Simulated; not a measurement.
# Mg2Cd6, r2SCAN: a self-consistent calculation at fixed positions

Program: an electronic-structure code (development build), plane waves with its own PAW datasets. The cell is disordered. It was generated, and needn't be a real material.

## Input

Lengths are in Å, energies in eV and positions fractional. Keys for the starting density, mixing and convergence are left out.

```yaml
crystal:
  lattice:
    - [4.870741, -0.165574, 0.740177]
    - [0.870522, 6.277521, -0.789689]
    - [-0.673661, 0.595026, 5.625122]
  atoms:
    - { symbol: Mg, position: [0.873391, 0.88805, 0.661668] }
    - { symbol: Mg, position: [0.061931, 0.060214, 0.101783] }
    - { symbol: Cd, position: [0.682357, 0.448457, 0.573872] }
    - { symbol: Cd, position: [0.137046, 0.595087, 0.32228] }
    - { symbol: Cd, position: [0.537293, 0.285779, 0.115547] }
    - { symbol: Cd, position: [0.166787, 0.519216, 0.822315] }
    - { symbol: Cd, position: [0.546487, 0.783375, 0.053667] }
    - { symbol: Cd, position: [0.322937, 0.118844, 0.53695] }
kpoints:
  mp_grid: { grid: [4, 3, 3], shift: [0.0, 0.5, 0.5] }
magnetization:
  spin_polarized: false
scf:
  occupations: { method: fermi_dirac }
  lower_state_search: "off"
hamiltonian:
  pseudopotentials: { kind: paw }
  xc: r2scan
basis:
  ecutwfc: 500
```

## Result

- Free energy: -53460.7717 eV per cell, -6682.5965 eV per atom (its zero depends on the PAW datasets)
- Energy extrapolated to zero smearing: -53460.7197 eV per cell
- Valence electrons: 140
- k-points at the start of the run: 19
- Spin: not polarised

Electrons near each atom are the smooth valence density's integral over a sphere (radii in Å: Mg 1.40, Cd 1.40). The spheres may overlap, only waves up to 11 Å⁻¹ are summed, and the values aren't ionic charges.

| Atom | Electrons |
|---|---|
| Mg 1 | 8.91 |
| Mg 2 | 8.90 |
| Cd 3 | 18.78 |
| Cd 4 | 18.81 |
| Cd 5 | 18.81 |
| Cd 6 | 18.83 |
| Cd 7 | 18.74 |
| Cd 8 | 18.79 |

Long-wave Fourier components of the smooth valence density, as its integral over the cell times exp(-iG·r), in electrons:

| h k l | d, Å | Re | Im |
|---|---|---|---|
| 0 1 0 | 6.360 | -21.8 | -3.13 |
| 0 0 1 | 5.690 | -0.67 | -3.37 |
| 1 0 0 | 4.910 | -14.0 | -15.7 |
| 0 1 -1 | 4.323 | 4.52 | 14.7 |
| 0 1 1 | 4.163 | 3.97 | 5.55 |
| 1 1 0 | 4.055 | -6.27 | 15.7 |
| 1 0 1 | 3.776 | -15.1 | 10.4 |
| 1 -1 0 | 3.737 | -1.53 | -13.1 |
| 1 0 -1 | 3.662 | -6.54 | -6.77 |
| 1 1 1 | 3.304 | 6.60 | -3.21 |
| 1 1 -1 | 3.300 | 2.78 | 10.6 |
| 1 -1 1 | 3.192 | -2.68 | 38.9 |
| 0 2 0 | 3.180 | 12.0 | -7.94 |
| 1 -1 -1 | 3.060 | 2.80 | 22.9 |

This state isn't known to be the ground state.
